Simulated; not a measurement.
# Cd4Cr4P4, r2SCAN: a self-consistent calculation at fixed positions

Program: an electronic-structure code (development build), plane waves with its own PAW datasets. The cell is a known structure type with other elements put in, then strained and with its atoms displaced. It was generated, and needn't be a real material.

## Input

Lengths are in Å, energies in eV and positions fractional. Keys for the starting density, mixing and convergence are left out.

```yaml
crystal:
  lattice:
    - [6.474937, -0.028153, -0.021726]
    - [-0.017226, 4.039619, -0.020309]
    - [-0.024799, -0.037887, 7.538767]
  atoms:
    - { symbol: Cd, position: [0.138947, 0.265419, 0.552823] }
    - { symbol: Cd, position: [0.364271, 0.726074, 0.05771] }
    - { symbol: Cd, position: [0.650322, 0.238508, 0.937582] }
    - { symbol: Cd, position: [0.863504, 0.743846, 0.428297] }
    - { symbol: Cr, position: [0.025994, 0.240056, 0.169432] }
    - { symbol: Cr, position: [0.473903, 0.783643, 0.671372] }
    - { symbol: Cr, position: [0.526686, 0.243159, 0.339444] }
    - { symbol: Cr, position: [0.964997, 0.744103, 0.827736] }
    - { symbol: P, position: [0.761252, 0.255765, 0.629143] }
    - { symbol: P, position: [0.72115, 0.749713, 0.118178] }
    - { symbol: P, position: [0.254708, 0.264494, 0.870038] }
    - { symbol: P, position: [0.227493, 0.747082, 0.374096] }
kpoints:
  mp_grid: { grid: [3, 5, 3], shift: [0.0, 0.5, 0.5] }
magnetization:
  spin_polarized: false
scf:
  occupations: { method: methfessel_paxton, width: 0.0105 }
  lower_state_search: "off"
hamiltonian:
  pseudopotentials: { kind: paw }
  xc: r2scan
basis:
  ecutwfc: 500
```

## Result

- Free energy: -49627.9121 eV per cell, -4135.6593 eV per atom (its zero depends on the PAW datasets)
- Energy extrapolated to zero smearing: -49627.9121 eV per cell
- Valence electrons: 156
- k-points at the start of the run: 23
- Spin: not polarised

Electrons near each atom are the smooth valence density's integral over a sphere (radii in Å: Cd 1.40, Cr 1.40, P 1.39). The spheres may overlap, only waves up to 11 Å⁻¹ are summed, and the values aren't ionic charges.

| Atom | Electrons |
|---|---|
| Cd 1 | 19.12 |
| Cd 2 | 19.13 |
| Cd 3 | 19.13 |
| Cd 4 | 19.10 |
| Cr 5 | 12.98 |
| Cr 6 | 12.97 |
| Cr 7 | 12.97 |
| Cr 8 | 12.99 |
| P 9 | 4.72 |
| P 10 | 4.82 |
| P 11 | 4.68 |
| P 12 | 4.77 |

Long-wave Fourier components of the smooth valence density, as its integral over the cell times exp(-iG·r), in electrons:

| h k l | d, Å | Re | Im |
|---|---|---|---|
| 0 0 1 | 7.538 | -0.32 | -0.68 |
| 1 0 0 | 6.475 | 0.84 | 1.58 |
| 1 0 -1 | 4.928 | -17.3 | 3.17 |
| 1 0 1 | 4.896 | -18.6 | 0.42 |
| 0 1 0 | 4.039 | -0.70 | -0.30 |
| 0 0 2 | 3.769 | 21.7 | 3.77 |
| 0 1 -1 | 3.575 | 6.35 | -0.10 |
| 0 1 1 | 3.546 | -7.22 | 2.75 |
| 1 -1 0 | 3.441 | -2.74 | 3.70 |
| 1 1 0 | 3.414 | -2.82 | 2.03 |
| 1 0 -2 | 3.267 | 27.0 | -3.26 |
| 1 0 2 | 3.248 | -28.9 | -0.20 |
| 2 0 0 | 3.237 | 18.0 | 0.71 |
| 1 -1 1 | 3.136 | -27.5 | -0.58 |

This state isn't known to be the ground state.
